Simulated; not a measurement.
# O8InH2Rb, a composed functional: a self-consistent calculation at fixed positions

Program: an electronic-structure code (development build), plane waves with its own PAW datasets. The cell is a known structure type with other elements put in, at an estimated volume. It was generated, and needn't be a real material.

## Input

Lengths are in Å, energies in eV and positions fractional. Keys for the starting density, mixing and convergence are left out.

```yaml
crystal:
  lattice:
    - [5.696252, 0.0, 0.0]
    - [-2.848126, 4.933101, 0.0]
    - [0.0, 0.0, 7.41098]
  atoms:
    - { symbol: O, position: [0.3333, 0.6667, 0.5] }
    - { symbol: O, position: [0.6667, 0.3333, 0.5] }
    - { symbol: In, position: [0.0, 0.0, 0.0] }
    - { symbol: H, position: [0.3333, 0.6667, 0.244] }
    - { symbol: H, position: [0.6667, 0.3333, 0.756] }
    - { symbol: O, position: [0.16, 0.84, 0.19] }
    - { symbol: O, position: [0.16, 0.32, 0.19] }
    - { symbol: O, position: [0.68, 0.84, 0.19] }
    - { symbol: O, position: [0.84, 0.16, 0.81] }
    - { symbol: O, position: [0.32, 0.16, 0.81] }
    - { symbol: O, position: [0.84, 0.68, 0.81] }
    - { symbol: Rb, position: [0.0, 0.0, 0.5] }
kpoints:
  mp_grid: { grid: [4, 4, 3], shift: [0.0, 0.0, 0.0] }
magnetization:
  spin_polarized: false
scf:
  occupations: { method: fermi_dirac }
  lower_state_search: "off"
hamiltonian:
  pseudopotentials: { kind: paw }
  xc:
    exchange: { pbe: { weight: 1.0, kappa: 1.132, mu: 0.2477 } }
    correlation: pbesol
basis:
  ecutwfc: 420
```

## Result

- Free energy: -13509.3503 eV per cell, -1125.7792 eV per atom (its zero depends on the PAW datasets)
- Energy extrapolated to zero smearing: -13508.8630 eV per cell
- Valence electrons: 72
- k-points at the start of the run: 17
- Spin: not polarised

Electrons near each atom are the smooth valence density's integral over a sphere (radii in Å: O 0.95, In 1.40, H 0.66, Rb 1.40). The spheres may overlap, only waves up to 11 Å⁻¹ are summed, and the values aren't ionic charges.

| Atom | Electrons |
|---|---|
| O 1 | 5.11 |
| O 2 | 5.11 |
| In 3 | 11.74 |
| H 4 | 0.36 |
| H 5 | 0.36 |
| O 6 | 5.30 |
| O 7 | 5.30 |
| O 8 | 5.30 |
| O 9 | 5.30 |
| O 10 | 5.30 |
| O 11 | 5.30 |
| Rb 12 | 7.50 |

Long-wave Fourier components of the smooth valence density, as its integral over the cell times exp(-iG·r), in electrons:

| h k l | d, Å | Re | Im |
|---|---|---|---|
| 0 0 1 | 7.411 | 5.07 | 0.00 |
| 0 1 0 | 4.933 | 17.4 | 0.00 |
| 1 0 0 | 4.933 | 17.4 | 0.00 |
| 1 -1 0 | 4.933 | 17.4 | 0.00 |
| 0 1 1 | 4.106 | 19.2 | 0.00 |
| 0 1 -1 | 4.106 | 2.44 | 0.00 |
| 1 0 1 | 4.106 | 2.44 | 0.00 |
| 1 0 -1 | 4.106 | 19.2 | 0.00 |
| 1 -1 1 | 4.106 | 19.2 | 0.00 |
| 1 -1 -1 | 4.106 | 2.45 | 0.00 |
| 0 0 2 | 3.705 | 1.09 | 0.00 |
| 0 1 2 | 2.963 | 8.30 | 0.00 |
| 0 1 -2 | 2.963 | -1.00 | 0.00 |
| 1 0 2 | 2.963 | -1.00 | 0.00 |

This state isn't known to be the ground state.
